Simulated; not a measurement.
# Sb2, HSE06: a self-consistent calculation at fixed positions

Program: an electronic-structure code (development build), plane waves with its own PAW datasets. The system is an isolated atom, molecule or cluster in a periodic box.

## Input

Lengths are in Å, energies in eV and positions fractional. Keys for the starting density, mixing and convergence are left out.

```yaml
crystal:
  lattice:
    - [10.390329, 0.0, 0.0]
    - [0.0, 10.390329, 0.0]
    - [0.0, 0.0, 10.390329]
  atoms:
    - { symbol: Sb, position: [0.5, 0.5, 0.367291539], spin: 1.0 }
    - { symbol: Sb, position: [0.5, 0.5, 0.632708461], spin: 1.0 }
kpoints:
  mp_grid: { grid: [1, 1, 1], shift: [0, 0, 0] }
magnetization:
  spin_polarized: true
scf:
  occupations: { method: cold, width: 0.0254 }
hamiltonian:
  pseudopotentials: { kind: paw }
  xc: hse06
basis:
  ecutwfc: 420
```

## Result

- Free energy: -12974.7924 eV per cell, -6487.3962 eV per atom (its zero depends on the PAW datasets)
- Energy extrapolated to zero smearing: -12974.7924 eV per cell
- Valence electrons: 30
- k-points at the start of the run: 1
- Spin: collinear
- Total spin moment of the cell: about 0.0 μB

Electrons near each atom are the smooth valence density's integral over a sphere (radii in Å: Sb 1.40). The spheres may overlap, only waves up to 11 Å⁻¹ are summed, and the values aren't ionic charges. The spin moments are the program's own, from other spheres that don't overlap.

| Atom | Electrons | Spin moment, μB |
|---|---|---|
| Sb 1 | 12.89 | -0.51 |
| Sb 2 | 12.89 | 0.51 |

Long-wave Fourier components of the smooth valence density, as its integral over the cell times exp(-iG·r), in electrons:

| h k l | d, Å | Re | Im |
|---|---|---|---|
| 0 0 1 | 10.390 | -19.1 | 0.00 |
| 0 1 0 | 10.390 | -28.3 | 0.00 |
| 1 0 0 | 10.390 | -28.3 | 0.00 |
| 0 1 1 | 7.347 | 18.1 | 0.00 |
| 0 1 -1 | 7.347 | 18.1 | 0.00 |
| 1 0 1 | 7.347 | 18.1 | 0.00 |
| 1 0 -1 | 7.347 | 18.1 | 0.00 |
| 1 1 0 | 7.347 | 26.9 | 0.00 |
| 1 -1 0 | 7.347 | 26.9 | 0.00 |
| 1 1 1 | 5.999 | -17.2 | 0.00 |
| 1 1 -1 | 5.999 | -17.2 | 0.00 |
| 1 -1 1 | 5.999 | -17.2 | 0.00 |
| 1 -1 -1 | 5.999 | -17.2 | 0.00 |
| 0 0 2 | 5.195 | -2.15 | 0.00 |

This state isn't known to be the ground state.
